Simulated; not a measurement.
# Y2O4Tl2, PBE: a self-consistent calculation at fixed positions

Program: an electronic-structure code (development build), plane waves with its own PAW datasets. The cell is a known structure type with other elements put in, then strained and with its atoms displaced. It was generated, and needn't be a real material.

## Input

Lengths are in Å, energies in eV and positions fractional. Keys for the starting density, mixing and convergence are left out.

```yaml
crystal:
  lattice:
    - [1.902468, 3.322631, -0.073746]
    - [-1.960487, 3.356129, -0.052377]
    - [-0.068861, -0.234644, 12.065543]
  atoms:
    - { symbol: "Y", position: [0.025818, 0.989091, 0.000403] }
    - { symbol: "Y", position: [0.986782, 0.036611, 0.497752] }
    - { symbol: O, position: [0.315918, 0.349077, 0.090685] }
    - { symbol: O, position: [0.65953, 0.658013, 0.583674] }
    - { symbol: O, position: [0.336356, 0.333788, 0.416624] }
    - { symbol: O, position: [0.657841, 0.66594, 0.916407] }
    - { symbol: Tl, position: [0.312342, 0.348887, 0.24523] }
    - { symbol: Tl, position: [0.662224, 0.697779, 0.74707] }
kpoints:
  mp_grid: { grid: [5, 5, 2], shift: [0.0, 0.5, 0.5] }
magnetization:
  spin_polarized: false
scf:
  occupations: { method: fermi_dirac }
  lower_state_search: "off"
hamiltonian:
  pseudopotentials: { kind: paw }
  xc: pbe
basis:
  ecutwfc: 420
```

## Result

- Free energy: -32858.2862 eV per cell, -4107.2858 eV per atom (its zero depends on the PAW datasets)
- Energy extrapolated to zero smearing: -32858.2668 eV per cell
- Valence electrons: 72
- k-points at the start of the run: 25
- Spin: not polarised

Electrons near each atom are the smooth valence density's integral over a sphere (radii in Å: Y 1.40, O 0.95, Tl 1.40). The spheres may overlap, only waves up to 11 Å⁻¹ are summed, and the values aren't ionic charges.

| Atom | Electrons |
|---|---|
| Y 1 | 8.72 |
| Y 2 | 8.74 |
| O 3 | 5.76 |
| O 4 | 5.70 |
| O 5 | 5.67 |
| O 6 | 5.67 |
| Tl 7 | 11.66 |
| Tl 8 | 11.52 |

Long-wave Fourier components of the smooth valence density, as its integral over the cell times exp(-iG·r), in electrons:

| h k l | d, Å | Re | Im |
|---|---|---|---|
| 0 0 1 | 12.058 | -0.01 | -0.38 |
| 0 0 2 | 6.029 | 6.45 | -1.04 |
| 0 0 3 | 4.019 | -1.01 | -0.30 |
| 0 1 0 | 3.369 | -5.69 | 0.25 |
| 1 1 0 | 3.337 | -6.25 | -1.15 |
| 1 0 0 | 3.318 | -5.00 | -1.42 |
| 0 1 -1 | 3.252 | 21.2 | -0.22 |
| 1 1 -1 | 3.248 | -20.7 | 1.02 |
| 0 1 1 | 3.237 | -21.2 | 3.81 |
| 1 0 -1 | 3.223 | 21.8 | -0.35 |
| 1 1 1 | 3.185 | 20.0 | -0.04 |
| 1 0 1 | 3.175 | -20.7 | -3.30 |
| 0 0 4 | 3.015 | 15.0 | 2.02 |
| 1 1 -2 | 2.969 | 13.9 | -2.78 |

This state isn't known to be the ground state.
